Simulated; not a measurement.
# AsN2OH5, a composed functional: a self-consistent calculation at fixed positions

Program: an electronic-structure code (development build), plane waves with its own PAW datasets. The system is an isolated atom, molecule or cluster in a periodic box.

## Input

Lengths are in Å, energies in eV and positions fractional. Keys for the starting density, mixing and convergence are left out.

```yaml
crystal:
  lattice:
    - [16.202329, 0.0, 0.0]
    - [0.0, 14.431521, 0.0]
    - [0.0, 0.0, 14.954466]
  atoms:
    - { symbol: As, position: [0.569710671, 0.510398127, 0.412290999] }
    - { symbol: "N", position: [0.491230523, 0.459510336, 0.492888999] }
    - { symbol: "N", position: [0.429089612, 0.539779502, 0.497388046] }
    - { symbol: O, position: [0.36922945, 0.499834523, 0.534178645] }
    - { symbol: H, position: [0.6128741, 0.414535445, 0.400039487] }
    - { symbol: H, position: [0.63077055, 0.545650243, 0.47885608] }
    - { symbol: H, position: [0.517876877, 0.463393271, 0.555292553] }
    - { symbol: H, position: [0.450241187, 0.585464555, 0.540768007] }
    - { symbol: H, position: [0.376646576, 0.490919859, 0.599960513] }
kpoints:
  mp_grid: { grid: [1, 1, 1], shift: [0.0, 0.0, 0.0] }
magnetization:
  spin_polarized: false
scf:
  occupations: { method: fermi_dirac }
  lower_state_search: "off"
hamiltonian:
  pseudopotentials: { kind: paw }
  xc: { exchange: b88, correlation: lyp }
basis:
  ecutwfc: 420
```

## Result

- Free energy: -6281.9220 eV per cell, -697.9913 eV per atom (its zero depends on the PAW datasets)
- Energy extrapolated to zero smearing: -6281.9220 eV per cell
- Valence electrons: 36
- k-points at the start of the run: 1
- Spin: not polarised

Electrons near each atom are the smooth valence density's integral over a sphere (radii in Å: As 1.40, N 1.02, O 0.95, H 0.66). The spheres may overlap, only waves up to 11 Å⁻¹ are summed, and the values aren't ionic charges.

| Atom | Electrons |
|---|---|
| As 1 | 14.51 |
| N 2 | 5.18 |
| N 3 | 5.86 |
| O 4 | 6.17 |
| H 5 | 0.69 |
| H 6 | 0.74 |
| H 7 | 0.96 |
| H 8 | 1.05 |
| H 9 | 0.99 |

Long-wave Fourier components of the smooth valence density, as its integral over the cell times exp(-iG·r), in electrons:

| h k l | d, Å | Re | Im |
|---|---|---|---|
| 1 0 0 | 16.202 | -30.7 | -0.09 |
| 0 0 1 | 14.954 | -32.6 | -6.51 |
| 0 1 0 | 14.431 | -34.6 | 0.84 |
| 1 0 1 | 10.989 | 32.7 | 6.99 |
| 1 0 -1 | 10.989 | 22.9 | -5.12 |
| 1 1 0 | 10.777 | 29.8 | -0.53 |
| 1 -1 0 | 10.777 | 29.2 | 0.77 |
| 0 1 1 | 10.385 | 31.6 | 5.52 |
| 0 1 -1 | 10.385 | 31.1 | -7.06 |
| 1 1 1 | 8.743 | -31.9 | -6.17 |
| 1 1 -1 | 8.743 | -22.0 | 5.46 |
| 1 -1 1 | 8.743 | -30.9 | -7.41 |
| 1 -1 -1 | 8.743 | -21.9 | 4.41 |
| 2 0 0 | 8.101 | 17.8 | -1.42 |

This state isn't known to be the ground state.
